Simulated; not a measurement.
# CuO2W, a composed functional: a self-consistent calculation at fixed positions

Program: an electronic-structure code (development build), plane waves with its own PAW datasets. The system is an isolated atom, molecule or cluster in a periodic box.

## Input

Lengths are in Å, energies in eV and positions fractional. Keys for the starting density, mixing and convergence are left out.

```yaml
crystal:
  lattice:
    - [17.131194, 0.0, 0.0]
    - [0.0, 17.131194, 0.0]
    - [0.0, 0.0, 17.131194]
  atoms:
    - { symbol: Cu, position: [0.5, 0.5, 0.5], spin: 1 }
    - { symbol: O, position: [0.43404011, 0.568132318, 0.548503904] }
    - { symbol: W, position: [0.382149096, 0.542047937, 0.637560704], spin: 1 }
    - { symbol: O, position: [0.447636715, 0.478169377, 0.674757118] }
kpoints:
  mp_grid: { grid: [1, 1, 1], shift: [0.0, 0.0, 0.0] }
magnetization:
  spin_polarized: true
scf:
  occupations: { method: fermi_dirac }
hamiltonian:
  pseudopotentials: { kind: paw }
  xc: { exchange: { rpbe: 0.38, b88: 0.62 }, correlation: pbe }
basis:
  ecutwfc: 420
```

## Result

- Free energy: -18176.2034 eV per cell, -4544.0508 eV per atom (its zero depends on the PAW datasets)
- Energy extrapolated to zero smearing: -18176.1605 eV per cell
- Valence electrons: 45
- k-points at the start of the run: 1
- Spin: collinear
- Total spin moment of the cell: about 1.0 μB

Electrons near each atom are the smooth valence density's integral over a sphere (radii in Å: Cu 1.40, O 0.95, W 1.40). The spheres may overlap, only waves up to 11 Å⁻¹ are summed, and the values aren't ionic charges. The spin moments are the program's own, from other spheres that don't overlap.

| Atom | Electrons | Spin moment, μB |
|---|---|---|
| Cu 1 | 18.36 | 0.01 |
| O 2 | 5.70 | 0.02 |
| W 3 | 13.13 | 0.14 |
| O 4 | 5.72 | -0.01 |

Long-wave Fourier components of the smooth valence density, as its integral over the cell times exp(-iG·r), in electrons:

| h k l | d, Å | Re | Im |
|---|---|---|---|
| 0 0 1 | 17.131 | -36.0 | 17.5 |
| 0 1 0 | 17.131 | -43.2 | 5.19 |
| 1 0 0 | 17.131 | -40.0 | -13.5 |
| 0 1 1 | 12.114 | 32.1 | -20.8 |
| 0 1 -1 | 12.114 | 37.3 | 12.4 |
| 1 0 1 | 12.114 | 41.8 | -5.18 |
| 1 0 -1 | 12.114 | 23.5 | 23.2 |
| 1 1 0 | 12.114 | 41.6 | 8.63 |
| 1 -1 0 | 12.114 | 35.5 | 16.8 |
| 1 1 1 | 9.891 | -40.6 | 10.2 |
| 1 1 -1 | 9.891 | -27.0 | -20.2 |
| 1 -1 1 | 9.891 | -39.8 | -0.14 |
| 1 -1 -1 | 9.891 | -18.7 | -23.6 |
| 0 0 2 | 8.566 | 17.6 | -20.6 |

This state isn't known to be the ground state.
